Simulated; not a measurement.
# K4O6Pb4, r2SCAN: a self-consistent calculation at fixed positions

Program: an electronic-structure code (development build), plane waves with its own PAW datasets. The cell matches entry 1527769 of the Crystallography Open Database, at 1.045 times its volume per atom.

## Input

Lengths are in Å, energies in eV and positions fractional. Keys for the starting density, mixing and convergence are left out.

```yaml
crystal:
  lattice:
    - [-4.272234, 4.272234, 4.272234]
    - [4.272234, -4.272234, 4.272234]
    - [4.272234, 4.272234, -4.272234]
  atoms:
    - { symbol: K, position: [0.0464, 0.0464, 0.0464] }
    - { symbol: K, position: [0.5, 0.0, 0.4536] }
    - { symbol: K, position: [0.4536, 0.5, 0.0] }
    - { symbol: K, position: [0.0, 0.4536, 0.5] }
    - { symbol: O, position: [0.25, 0.5387, 0.2887] }
    - { symbol: O, position: [0.75, 0.9613, 0.2113] }
    - { symbol: O, position: [0.2887, 0.25, 0.5387] }
    - { symbol: O, position: [0.2113, 0.75, 0.9613] }
    - { symbol: O, position: [0.5387, 0.2887, 0.25] }
    - { symbol: O, position: [0.9613, 0.2113, 0.75] }
    - { symbol: Pb, position: [0.5124, 0.5124, 0.5124] }
    - { symbol: Pb, position: [0.5, 0.0, 0.9876] }
    - { symbol: Pb, position: [0.9876, 0.5, 0.0] }
    - { symbol: Pb, position: [0.0, 0.9876, 0.5] }
kpoints:
  mp_grid: { grid: [3, 3, 3], shift: [0.0, 0.0, 0.0] }
magnetization:
  spin_polarized: false
scf:
  occupations: { method: fermi_dirac }
  lower_state_search: "off"
hamiltonian:
  pseudopotentials: { kind: paw }
  xc: r2scan
basis:
  ecutwfc: 500
```

## Result

- Free energy: -57269.0430 eV per cell, -4090.6459 eV per atom (its zero depends on the PAW datasets)
- Energy extrapolated to zero smearing: -57269.0430 eV per cell
- Valence electrons: 128
- k-points at the start of the run: 4
- Spin: not polarised

Electrons near each atom are the smooth valence density's integral over a sphere (radii in Å: K 1.40, O 0.95, Pb 1.40). The spheres may overlap, only waves up to 11 Å⁻¹ are summed, and the values aren't ionic charges.

| Atom | Electrons |
|---|---|
| K 1 | 7.85 |
| K 2 | 7.85 |
| K 3 | 7.85 |
| K 4 | 7.85 |
| O 5 | 5.63 |
| O 6 | 5.63 |
| O 7 | 5.63 |
| O 8 | 5.63 |
| O 9 | 5.63 |
| O 10 | 5.63 |
| Pb 11 | 12.04 |
| Pb 12 | 12.04 |
| Pb 13 | 12.04 |
| Pb 14 | 12.04 |

Long-wave Fourier components of the smooth valence density, as its integral over the cell times exp(-iG·r), in electrons:

| h k l | d, Å | Re | Im |
|---|---|---|---|
| 0 0 1 | 6.042 | 0.00 | -10.9 |
| 0 1 0 | 6.042 | 0.00 | -10.9 |
| 0 1 -1 | 6.042 | 0.00 | 10.9 |
| 1 0 0 | 6.042 | 0.00 | -10.9 |
| 1 0 -1 | 6.042 | 0.00 | -10.9 |
| 1 -1 0 | 6.042 | 0.00 | 10.9 |
| 1 1 -1 | 4.272 | -24.0 | 0.00 |
| 1 -1 1 | 4.272 | -24.0 | 0.00 |
| 1 -1 -1 | 4.272 | -24.0 | 0.00 |
| 0 1 1 | 3.488 | 3.52 | 7.53 |
| 0 1 -2 | 3.488 | 3.52 | 7.53 |
| 0 2 -1 | 3.488 | -3.52 | 7.53 |
| 1 0 1 | 3.488 | 3.52 | 7.53 |
| 1 0 -2 | 3.488 | -3.52 | -7.53 |

This state isn't known to be the ground state.
